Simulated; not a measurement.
# Cl8Tl2PdH2, a composed functional: a self-consistent calculation at fixed positions

Program: an electronic-structure code (development build), plane waves with its own PAW datasets. The cell is a known structure type with other elements put in, then strained and with its atoms displaced. It was generated, and needn't be a real material.

## Input

Lengths are in Å, energies in eV and positions fractional. Keys for the starting density, mixing and convergence are left out.

```yaml
crystal:
  lattice:
    - [5.382288, 3.225632, 0.000586]
    - [5.374022, -3.211677, -0.005869]
    - [3.059753, -0.004866, -8.738893]
  atoms:
    - { symbol: Cl, position: [0.922507, 0.901751, 0.700651] }
    - { symbol: Cl, position: [0.047523, 0.09308, 0.292015] }
    - { symbol: Tl, position: [0.413235, 0.406924, 0.826659] }
    - { symbol: Tl, position: [0.592273, 0.598379, 0.159539] }
    - { symbol: Pd, position: [0.976064, 0.017737, 0.003692] }
    - { symbol: Cl, position: [0.359487, 0.378805, 0.482933] }
    - { symbol: Cl, position: [0.646245, 0.666789, 0.501926] }
    - { symbol: H, position: [0.144915, 0.108831, 0.591629] }
    - { symbol: H, position: [0.894589, 0.852097, 0.401961] }
    - { symbol: Cl, position: [0.873815, 0.389829, 0.879265] }
    - { symbol: Cl, position: [0.615964, 0.124603, 0.125528] }
    - { symbol: Cl, position: [0.118733, 0.604174, 0.130206] }
    - { symbol: Cl, position: [0.365437, 0.901491, 0.875891] }
kpoints:
  mp_grid: { grid: [4, 4, 2], shift: [0.5, 0.0, 0.0] }
magnetization:
  spin_polarized: false
scf:
  occupations: { method: fermi_dirac }
  lower_state_search: "off"
hamiltonian:
  pseudopotentials: { kind: paw }
  xc: { exchange: { rpw86: 0.88, b88: 0.12 }, correlation: vwn5 }
basis:
  ecutwfc: 420
```

## Result

- Free energy: -39235.2146 eV per cell, -3018.0934 eV per atom (its zero depends on the PAW datasets)
- Energy extrapolated to zero smearing: -39235.0446 eV per cell
- Valence electrons: 102
- k-points at the start of the run: 16
- Spin: not polarised

Electrons near each atom are the smooth valence density's integral over a sphere (radii in Å: Cl 1.28, Tl 1.40, Pd 1.40, H 0.66). The spheres may overlap, only waves up to 11 Å⁻¹ are summed, and the values aren't ionic charges.

| Atom | Electrons |
|---|---|
| Cl 1 | 6.02 |
| Cl 2 | 6.05 |
| Tl 3 | 11.10 |
| Tl 4 | 11.09 |
| Pd 5 | 17.70 |
| Cl 6 | 6.01 |
| Cl 7 | 6.02 |
| H 8 | 0.37 |
| H 9 | 0.39 |
| Cl 10 | 6.35 |
| Cl 11 | 6.41 |
| Cl 12 | 6.24 |
| Cl 13 | 6.29 |

Long-wave Fourier components of the smooth valence density, as its integral over the cell times exp(-iG·r), in electrons:

| h k l | d, Å | Re | Im |
|---|---|---|---|
| 0 0 1 | 8.737 | 28.7 | -0.92 |
| 1 0 0 | 5.444 | 2.43 | 3.29 |
| 0 1 0 | 5.429 | 1.58 | -1.00 |
| 1 1 1 | 5.199 | 10.7 | -1.74 |
| 1 1 0 | 5.075 | 24.1 | 1.39 |
| 1 0 1 | 5.035 | 15.0 | 1.28 |
| 0 1 1 | 5.032 | 13.7 | -2.98 |
| 0 0 2 | 4.369 | 7.24 | -0.85 |
| 1 0 -1 | 4.294 | 4.13 | 3.15 |
| 0 1 -1 | 4.281 | 5.85 | -2.92 |
| 1 1 2 | 4.037 | 10.7 | -1.32 |
| 1 1 -1 | 3.868 | 23.1 | -0.68 |
| 0 1 2 | 3.746 | 19.4 | -0.81 |
| 1 0 2 | 3.744 | 17.8 | 1.90 |

This state isn't known to be the ground state.
